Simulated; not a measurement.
# Zn6O4Li2, PBE: a self-consistent calculation at fixed positions

Program: an electronic-structure code (development build), plane waves with its own PAW datasets. The cell is a known structure type with other elements put in, then strained and with its atoms displaced. It was generated, and needn't be a real material.

## Input

Lengths are in Å, energies in eV and positions fractional. Keys for the starting density, mixing and convergence are left out.

```yaml
crystal:
  lattice:
    - [0.009833, -0.061119, 5.121562]
    - [5.486609, -0.000495, 0.010317]
    - [2.737976, 4.595401, -2.608996]
  atoms:
    - { symbol: Zn, position: [0.494157, 0.983931, 0.502918] }
    - { symbol: Zn, position: [0.000409, 0.985961, 0.519428] }
    - { symbol: Zn, position: [0.993836, 0.51397, 0.496652] }
    - { symbol: Zn, position: [0.487446, 0.501738, 0.488292] }
    - { symbol: O, position: [0.079578, 0.2475, 0.158379] }
    - { symbol: O, position: [0.877125, 0.790306, 0.795331] }
    - { symbol: O, position: [0.407428, 0.410019, 0.817781] }
    - { symbol: O, position: [0.577515, 0.582693, 0.178162] }
    - { symbol: Zn, position: [0.017018, 0.005239, 0.011294] }
    - { symbol: Zn, position: [0.507172, 0.991886, 0.01482] }
    - { symbol: Li, position: [0.255156, 0.509189, 0.991363] }
    - { symbol: Li, position: [0.755245, 0.496403, 0.989249] }
kpoints:
  mp_grid: { grid: [4, 4, 4], shift: [0.0, 0.5, 0.5] }
magnetization:
  spin_polarized: false
scf:
  occupations: { method: fermi_dirac }
  lower_state_search: "off"
hamiltonian:
  pseudopotentials: { kind: paw }
  xc: pbe
basis:
  ecutwfc: 420
```

## Result

- Free energy: -22589.9129 eV per cell, -1882.4927 eV per atom (its zero depends on the PAW datasets)
- Energy extrapolated to zero smearing: -22589.8495 eV per cell
- Valence electrons: 102
- k-points at the start of the run: 32
- Spin: not polarised

Electrons near each atom are the smooth valence density's integral over a sphere (radii in Å: Zn 1.40, O 0.95, Li 1.40). The spheres may overlap, only waves up to 11 Å⁻¹ are summed, and the values aren't ionic charges.

| Atom | Electrons |
|---|---|
| Zn 1 | 11.89 |
| Zn 2 | 11.64 |
| Zn 3 | 11.64 |
| Zn 4 | 11.63 |
| O 5 | 5.74 |
| O 6 | 5.78 |
| O 7 | 5.73 |
| O 8 | 5.75 |
| Zn 9 | 11.77 |
| Zn 10 | 11.68 |
| Li 11 | 5.18 |
| Li 12 | 5.22 |

Long-wave Fourier components of the smooth valence density, as its integral over the cell times exp(-iG·r), in electrons:

| h k l | d, Å | Re | Im |
|---|---|---|---|
| 0 1 0 | 4.703 | 7.68 | 2.82 |
| 0 1 1 | 4.702 | 7.51 | -2.47 |
| 0 0 1 | 4.564 | -6.36 | -0.26 |
| 1 0 -1 | 4.511 | 0.58 | -1.96 |
| 1 0 0 | 4.421 | -0.64 | -0.75 |
| 1 1 0 | 3.751 | 0.07 | -0.57 |
| 1 -1 -1 | 3.736 | 0.29 | -0.21 |
| 1 1 -1 | 2.923 | 14.1 | -2.51 |
| 1 -1 -2 | 2.916 | -14.7 | 0.45 |
| 1 1 1 | 2.873 | -13.6 | -2.97 |
| 1 -1 0 | 2.867 | 14.4 | 1.37 |
| 0 2 1 | 2.743 | -22.4 | -1.74 |
| 0 1 -1 | 2.661 | 12.6 | -4.56 |
| 0 1 2 | 2.661 | 12.6 | -5.04 |

This state isn't known to be the ground state.
